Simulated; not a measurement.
# F4Se10Ni2, PBE: a self-consistent calculation at fixed positions

Program: an electronic-structure code (development build), plane waves with its own PAW datasets. The cell is a known structure type with other elements put in, at an estimated volume. It was generated, and needn't be a real material.

## Input

Lengths are in Å, energies in eV and positions fractional. Keys for the starting density, mixing and convergence are left out.

```yaml
crystal:
  lattice:
    - [3.391997, 0.0, 0.0]
    - [1.695999, -6.231218, 0.0]
    - [0.0, 0.0, -15.180469]
  atoms:
    - { symbol: F, position: [0.72116, 0.55768, 0.88978] }
    - { symbol: F, position: [0.27884, 0.44232, 0.38978] }
    - { symbol: F, position: [0.27884, 0.44232, 0.11022] }
    - { symbol: F, position: [0.72116, 0.55768, 0.61022] }
    - { symbol: Se, position: [0.82679, 0.34642, 0.75] }
    - { symbol: Se, position: [0.17321, 0.65358, 0.25] }
    - { symbol: Se, position: [0.35417, 0.29166, 0.95066] }
    - { symbol: Se, position: [0.64583, 0.70834, 0.45066] }
    - { symbol: Se, position: [0.64583, 0.70834, 0.04934] }
    - { symbol: Se, position: [0.35417, 0.29166, 0.54934] }
    - { symbol: Se, position: [0.08046, 0.83908, 0.86227] }
    - { symbol: Se, position: [0.91954, 0.16092, 0.36227] }
    - { symbol: Se, position: [0.91954, 0.16092, 0.13773] }
    - { symbol: Se, position: [0.08046, 0.83908, 0.63773] }
    - { symbol: Ni, position: [0.20096, 0.59808, 0.75] }
    - { symbol: Ni, position: [0.79904, 0.40192, 0.25] }
kpoints:
  mp_grid: { grid: [6, 3, 2], shift: [0.5, 0.0, 0.0] }
magnetization:
  spin_polarized: false
scf:
  occupations: { method: fermi_dirac }
  lower_state_search: "off"
hamiltonian:
  pseudopotentials: { kind: paw }
  xc: pbe
basis:
  ecutwfc: 420
```

## Result

- Free energy: -69586.2871 eV per cell, -4349.1429 eV per atom (its zero depends on the PAW datasets)
- Energy extrapolated to zero smearing: -69585.9804 eV per cell
- Valence electrons: 224
- k-points at the start of the run: 18
- Spin: not polarised

Electrons near each atom are the smooth valence density's integral over a sphere (radii in Å: F 0.96, Se 1.40, Ni 1.38). The spheres may overlap, only waves up to 11 Å⁻¹ are summed, and the values aren't ionic charges.

| Atom | Electrons |
|---|---|
| F 1 | 6.59 |
| F 2 | 6.59 |
| F 3 | 6.59 |
| F 4 | 6.59 |
| Se 5 | 14.79 |
| Se 6 | 14.79 |
| Se 7 | 14.43 |
| Se 8 | 14.43 |
| Se 9 | 14.43 |
| Se 10 | 14.43 |
| Se 11 | 14.66 |
| Se 12 | 14.66 |
| Se 13 | 14.66 |
| Se 14 | 14.66 |
| Ni 15 | 17.86 |
| Ni 16 | 17.86 |

Long-wave Fourier components of the smooth valence density, as its integral over the cell times exp(-iG·r), in electrons:

| h k l | d, Å | Re | Im |
|---|---|---|---|
| 0 0 2 | 7.590 | -20.0 | 0.00 |
| 0 1 0 | 6.231 | -52.5 | 0.00 |
| 0 1 1 | 5.764 | -21.5 | 0.00 |
| 0 1 -1 | 5.764 | 21.5 | 0.00 |
| 0 1 2 | 4.816 | 21.0 | 0.00 |
| 0 1 -2 | 4.816 | 21.0 | 0.00 |
| 0 1 3 | 3.928 | 6.15 | 0.00 |
| 0 1 -3 | 3.928 | -6.15 | 0.00 |
| 0 0 4 | 3.795 | 1.58 | 0.00 |
| 1 0 0 | 3.273 | 27.0 | 0.00 |
| 1 1 0 | 3.273 | 27.0 | 0.00 |
| 0 1 4 | 3.241 | -42.7 | 0.00 |
| 0 1 -4 | 3.241 | -42.7 | 0.00 |
| 1 0 1 | 3.199 | 20.0 | 0.00 |

This state isn't known to be the ground state.
